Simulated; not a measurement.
# K2In2Se4, a composed functional: a self-consistent calculation at fixed positions

Program: an electronic-structure code (development build), plane waves with its own PAW datasets. The cell is a known structure type with other elements put in, at an estimated volume. It was generated, and needn't be a real material.

## Input

Lengths are in Å, energies in eV and positions fractional. Keys for the starting density, mixing and convergence are left out.

```yaml
crystal:
  lattice:
    - [-4.107292, 4.107292, 3.492966]
    - [4.107292, -4.107292, 3.492966]
    - [4.107292, 4.107292, -3.492966]
  atoms:
    - { symbol: K, position: [0.25, 0.25, 0.0] }
    - { symbol: K, position: [0.75, 0.75, 0.0] }
    - { symbol: In, position: [0.75, 0.25, 0.5] }
    - { symbol: In, position: [0.25, 0.75, 0.5] }
    - { symbol: Se, position: [0.17544, 0.32456, 0.5] }
    - { symbol: Se, position: [0.32456, 0.82456, 0.14912] }
    - { symbol: Se, position: [0.82456, 0.67544, 0.5] }
    - { symbol: Se, position: [0.67544, 0.17544, 0.85088] }
kpoints:
  mp_grid: { grid: [4, 4, 3], shift: [0.0, 0.0, 0.0] }
magnetization:
  spin_polarized: false
scf:
  occupations: { method: fermi_dirac }
  lower_state_search: "off"
hamiltonian:
  pseudopotentials: { kind: paw }
  xc: { exchange: { rpw86: 0.15, pbe: 0.85 }, correlation: lda }
basis:
  ecutwfc: 420
```

## Result

- Free energy: -36501.0330 eV per cell, -4562.6291 eV per atom (its zero depends on the PAW datasets)
- Energy extrapolated to zero smearing: -36501.0330 eV per cell
- Valence electrons: 108
- k-points at the start of the run: 17
- Spin: not polarised

Electrons near each atom are the smooth valence density's integral over a sphere (radii in Å: K 1.40, In 1.40, Se 1.40). The spheres may overlap, only waves up to 11 Å⁻¹ are summed, and the values aren't ionic charges.

| Atom | Electrons |
|---|---|
| K 1 | 7.83 |
| K 2 | 7.83 |
| In 3 | 11.41 |
| In 4 | 11.41 |
| Se 5 | 15.02 |
| Se 6 | 15.02 |
| Se 7 | 15.02 |
| Se 8 | 15.02 |

Long-wave Fourier components of the smooth valence density, as the integral over the cell of the density times exp(-iG·r), in electrons:

| h k l | d, Å | Re | Im |
|---|---|---|---|
| 0 0 1 | 5.809 | -18.7 | 0.00 |
| 1 -1 0 | 5.809 | -18.7 | 0.00 |
| 1 -1 -1 | 4.107 | 0.79 | 0.00 |
| 1 -1 1 | 4.107 | 0.79 | 0.00 |
| 1 1 -1 | 3.493 | 19.8 | 0.00 |
| 0 1 1 | 3.252 | 33.2 | 0.00 |
| 1 0 1 | 3.252 | -33.2 | 0.00 |
| 1 0 -2 | 3.252 | 33.2 | 0.00 |
| 1 -2 0 | 3.252 | -33.2 | 0.00 |
| 1 -2 1 | 3.252 | 33.2 | 0.00 |
| 2 -1 0 | 3.252 | 33.2 | 0.00 |
| 2 -1 -1 | 3.252 | -33.2 | 0.00 |
| 0 1 -2 | 3.252 | -33.2 | 0.00 |
| 0 2 -1 | 2.993 | -3.95 | 0.00 |

This state isn't known to be the ground state.
